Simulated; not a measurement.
# Na6O5Pb, PBEsol with spin-orbit coupling: a self-consistent calculation at fixed positions

Program: an electronic-structure code (development build), plane waves with its own PAW datasets. The cell matches entry 1528145 of the Crystallography Open Database, at 1.026 times its volume per atom.

## Input

Lengths are in Å, energies in eV and positions fractional. Keys for the starting density, mixing and convergence are left out.

```yaml
crystal:
  lattice:
    - [0.0, 0.0, 5.593388]
    - [3.887128, -3.887128, 2.796694]
    - [3.887128, 3.887128, -2.796694]
  atoms:
    - { symbol: Na, position: [0.283, 0.0, 0.586] }
    - { symbol: Na, position: [0.283, 0.414, 0.0] }
    - { symbol: Na, position: [0.697, 0.0, 0.414] }
    - { symbol: Na, position: [0.697, 0.586, 0.0] }
    - { symbol: O, position: [0.0, 0.272, 0.272] }
    - { symbol: O, position: [0.272, 0.728, 0.272] }
    - { symbol: O, position: [0.0, 0.728, 0.728] }
    - { symbol: O, position: [0.728, 0.272, 0.728] }
    - { symbol: O, position: [0.45, 0.0, 0.0] }
    - { symbol: Na, position: [0.75, 0.5, 0.5] }
    - { symbol: Na, position: [0.25, 0.5, 0.5] }
    - { symbol: Pb, position: [0.06, 0.0, 0.0] }
kpoints:
  mp_grid: { grid: [4, 4, 4], shift: [0.0, 0.5, 0.5] }
magnetization:
  noncollinear: true
  spin_orbit: true
scf:
  occupations: { method: fermi_dirac }
hamiltonian:
  pseudopotentials: { kind: paw_fr }
  xc: pbesol
basis:
  ecutwfc: 420
```

## Result

- Free energy: -23454.2874 eV per cell, -1954.5240 eV per atom (its zero depends on the PAW datasets)
- Energy extrapolated to zero smearing: -23454.2874 eV per cell
- Valence electrons: 98
- k-points at the start of the run: 64 (the crystal's symmetry wasn't imposed)
- Spin: spinor wavefunctions, with every site's spin moment under 0.01 μB

Electrons near each atom are the smooth valence density's integral over a sphere (radii in Å: Na 1.40, O 0.95, Pb 1.40). The spheres may overlap, only waves up to 11 Å⁻¹ are summed, and the values aren't ionic charges.

| Atom | Electrons |
|---|---|
| Na 1 | 8.47 |
| Na 2 | 8.47 |
| Na 3 | 8.47 |
| Na 4 | 8.47 |
| O 5 | 5.60 |
| O 6 | 5.60 |
| O 7 | 5.60 |
| O 8 | 5.60 |
| O 9 | 5.58 |
| Na 10 | 8.60 |
| Na 11 | 8.60 |
| Pb 12 | 12.27 |

Long-wave Fourier components of the smooth valence density, as the integral over the cell of the density times exp(-iG·r), in electrons:

| h k l | d, Å | Re | Im |
|---|---|---|---|
| 0 0 1 | 5.497 | 0.06 | 0.00 |
| 0 1 0 | 5.497 | 0.06 | 0.00 |
| 1 0 0 | 4.540 | 5.58 | -5.95 |
| 1 0 -1 | 4.540 | 5.58 | -5.95 |
| 1 1 0 | 4.540 | 5.58 | -5.95 |
| 1 1 -1 | 4.540 | 5.58 | -5.95 |
| 0 1 1 | 3.887 | 4.44 | 0.00 |
| 0 1 -1 | 3.887 | 4.44 | 0.00 |
| 1 0 1 | 2.953 | -1.49 | -3.71 |
| 1 0 -2 | 2.953 | -1.49 | -3.71 |
| 1 1 1 | 2.953 | -1.49 | -3.71 |
| 1 1 -2 | 2.953 | -1.49 | -3.71 |
| 1 2 0 | 2.953 | -1.49 | -3.71 |
| 1 2 -1 | 2.953 | -1.49 | -3.71 |

This state isn't known to be the ground state.
